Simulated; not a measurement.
# Zn, PBE0: a self-consistent calculation at fixed positions

Program: an electronic-structure code (development build), plane waves with its own PAW datasets. The cell is a known structure type with other elements put in, then strained and with its atoms displaced. It was generated, and needn't be a real material.

## Input

Lengths are in Å, energies in eV and positions fractional. Keys for the starting density, mixing and convergence are left out.

```yaml
crystal:
  lattice:
    - [-0.007351, 1.914769, 1.906177]
    - [1.91142, 0.002262, 1.896564]
    - [1.903072, 1.896808, 0.01061]
  atoms:
    - { symbol: Zn, position: [0.025064, 0.007354, 0.011255] }
kpoints:
  mp_grid: { grid: [5, 5, 6], shift: [0, 0, 0] }
magnetization:
  spin_polarized: false
scf:
  occupations: { method: fermi_dirac }
hamiltonian:
  pseudopotentials: { kind: paw }
  xc: pbe0
basis:
  ecutwfc: 420
```

## Result

The hybrid ran on the mesh above. Its free energy and density were then corrected to a 8×8×8 mesh, by adding the change that a PBE run showed between the two meshes.

- Free energy: -3318.9333 eV per cell, -3318.9333 eV per atom (its zero depends on the PAW datasets)
- Valence electrons: 12
- k-points at the start of the run: 76
- Spin: not polarised

Electrons near each atom are the smooth valence density's integral over a sphere (radii in Å: Zn 1.40). The spheres may overlap, only waves up to 11 Å⁻¹ are summed, and the values aren't ionic charges.

| Atom | Electrons |
|---|---|
| Zn 1 | 11.53 |

Long-wave Fourier components of the smooth valence density, as its integral over the cell times exp(-iG·r), in electrons:

| h k l | d, Å | Re | Im |
|---|---|---|---|
| 1 0 0 | 2.212 | 6.82 | -1.08 |
| 1 1 1 | 2.200 | 6.62 | -1.86 |
| 0 1 0 | 2.197 | 6.86 | -0.32 |
| 0 0 1 | 2.184 | 6.82 | -0.48 |
| 0 1 1 | 1.911 | 6.10 | -0.72 |
| 1 0 1 | 1.905 | 5.97 | -1.39 |
| 1 1 0 | 1.896 | 5.97 | -1.23 |
| 1 -1 0 | 1.355 | 4.31 | -0.48 |
| 2 1 1 | 1.351 | 3.92 | -1.81 |
| 1 2 1 | 1.346 | 4.08 | -1.36 |
| 1 0 -1 | 1.345 | 4.28 | -0.37 |
| 1 1 2 | 1.343 | 4.04 | -1.45 |
| 0 1 -1 | 1.337 | 4.26 | 0.10 |
| 1 -1 -1 | 1.155 | 3.45 | -0.14 |

This state isn't known to be the ground state.
